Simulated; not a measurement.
# Ta2O, r2SCAN: a self-consistent calculation at fixed positions

Program: an electronic-structure code (development build), plane waves with its own PAW datasets. The cell is a known structure type with other elements put in, at an estimated volume. It was generated, and needn't be a real material.

## Input

Lengths are in Å, energies in eV and positions fractional. Keys for the starting density, mixing and convergence are left out.

```yaml
crystal:
  lattice:
    - [3.110063, 0.0, 0.0]
    - [-1.555031, 2.693395, 0.0]
    - [0.0, 0.0, 4.953029]
  atoms:
    - { symbol: Ta, position: [0.3333, 0.6667, 0.25201] }
    - { symbol: Ta, position: [0.6667, 0.3333, 0.74799] }
    - { symbol: O, position: [0.0, 0.0, 0.0] }
kpoints:
  mp_grid: { grid: [7, 7, 4], shift: [0.0, 0.0, 0.0] }
magnetization:
  spin_polarized: false
scf:
  occupations: { method: fermi_dirac }
  lower_state_search: "off"
hamiltonian:
  pseudopotentials: { kind: paw }
  xc: r2scan
basis:
  ecutwfc: 500
```

## Result

- Free energy: -20457.3645 eV per cell, -6819.1215 eV per atom (its zero depends on the PAW datasets)
- Energy extrapolated to zero smearing: -20457.3392 eV per cell
- Valence electrons: 32
- k-points at the start of the run: 60
- Spin: not polarised

Electrons near each atom are the smooth valence density's integral over a sphere (radii in Å: Ta 1.40, O 0.95). The spheres may overlap, only waves up to 11 Å⁻¹ are summed, and the values aren't ionic charges.

| Atom | Electrons |
|---|---|
| Ta 1 | 11.31 |
| Ta 2 | 11.31 |
| O 3 | 5.88 |

Long-wave Fourier components of the smooth valence density, as its integral over the cell times exp(-iG·r), in electrons:

| h k l | d, Å | Re | Im |
|---|---|---|---|
| 0 0 1 | 4.953 | 4.87 | 0.00 |
| 0 1 0 | 2.693 | -1.72 | 0.00 |
| 1 0 0 | 2.693 | -1.72 | 0.00 |
| 1 -1 0 | 2.693 | -1.73 | 0.00 |
| 0 0 2 | 2.477 | -6.21 | 0.00 |
| 0 1 1 | 2.366 | 11.7 | 0.00 |
| 0 1 -1 | 2.366 | -4.37 | 0.00 |
| 1 0 1 | 2.366 | -4.37 | 0.00 |
| 1 0 -1 | 2.366 | 11.7 | 0.00 |
| 1 -1 1 | 2.366 | 11.7 | 0.00 |
| 1 -1 -1 | 2.366 | -4.37 | 0.00 |
| 0 1 2 | 1.823 | 5.54 | 0.00 |
| 0 1 -2 | 1.823 | 5.53 | 0.00 |
| 1 0 2 | 1.823 | 5.53 | 0.00 |

This state isn't known to be the ground state.
